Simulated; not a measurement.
# F3KCu, a composed functional: a self-consistent calculation at fixed positions

Program: an electronic-structure code (development build), plane waves with its own PAW datasets. The cell is a known structure type with other elements put in, at an estimated volume. It was generated, and needn't be a real material.

## Input

Lengths are in Å, energies in eV and positions fractional. Keys for the starting density, mixing and convergence are left out.

```yaml
crystal:
  lattice:
    - [4.239176, 0.0, 0.0]
    - [0.0, 4.239176, 0.0]
    - [0.0, 0.0, 4.239176]
  atoms:
    - { symbol: F, position: [0.5, 0.0, 0.0] }
    - { symbol: F, position: [0.0, 0.5, 0.0] }
    - { symbol: F, position: [0.0, 0.0, 0.5] }
    - { symbol: K, position: [0.5, 0.5, 0.5] }
    - { symbol: Cu, position: [0.0, 0.0, 0.0], spin: 1.0 }
kpoints:
  mp_grid: { grid: [4, 4, 4], shift: [0, 0, 0] }
magnetization:
  spin_polarized: true
scf:
  occupations: { method: fermi_dirac }
hamiltonian:
  pseudopotentials: { kind: paw }
  xc:
    exchange: pbe
    correlation: pbe
    exx: [{ coeff: 0.391, omega: 0.931 }, { coeff: 0.092 }]
basis:
  ecutwfc: 420
```

## Result

- Free energy: -10588.5011 eV per cell, -2117.7002 eV per atom (its zero depends on the PAW datasets)
- Energy extrapolated to zero smearing: -10588.5011 eV per cell
- Valence electrons: 49
- k-points at the start of the run: 10
- Spin: collinear
- Total spin moment of the cell: about 1.0 μB

Electrons near each atom are the smooth valence density's integral over a sphere (radii in Å: F 0.96, K 1.40, Cu 1.40). The spheres may overlap, only waves up to 11 Å⁻¹ are summed, and the values aren't ionic charges. The spin moments are the program's own, from other spheres that don't overlap.

| Atom | Electrons | Spin moment, μB |
|---|---|---|
| F 1 | 6.73 | 0.02 |
| F 2 | 6.72 | 0.07 |
| F 3 | 6.73 | 0.02 |
| K 4 | 7.82 | 0.00 |
| Cu 5 | 18.09 | 0.90 |

Long-wave Fourier components of the smooth valence density, as the integral over the cell of the density times exp(-iG·r), in electrons:

| h k l | d, Å | Re | Im |
|---|---|---|---|
| 0 0 1 | 4.239 | 15.9 | 0.00 |
| 0 1 0 | 4.239 | 16.0 | 0.00 |
| 1 0 0 | 4.239 | 15.9 | 0.00 |
| 0 1 1 | 2.998 | 13.8 | 0.00 |
| 0 1 -1 | 2.998 | 13.8 | 0.00 |
| 1 0 1 | 2.998 | 13.7 | 0.00 |
| 1 0 -1 | 2.998 | 13.7 | 0.00 |
| 1 1 0 | 2.998 | 13.8 | 0.00 |
| 1 -1 0 | 2.998 | 13.8 | 0.00 |
| 1 1 1 | 2.447 | -5.61 | 0.00 |
| 1 1 -1 | 2.447 | -5.61 | 0.00 |
| 1 -1 1 | 2.447 | -5.61 | 0.00 |
| 1 -1 -1 | 2.447 | -5.61 | 0.00 |
| 0 0 2 | 2.120 | 27.9 | 0.00 |

A later search on this cell and these settings reached a state 10 meV per atom lower, so the state above isn't the ground state.
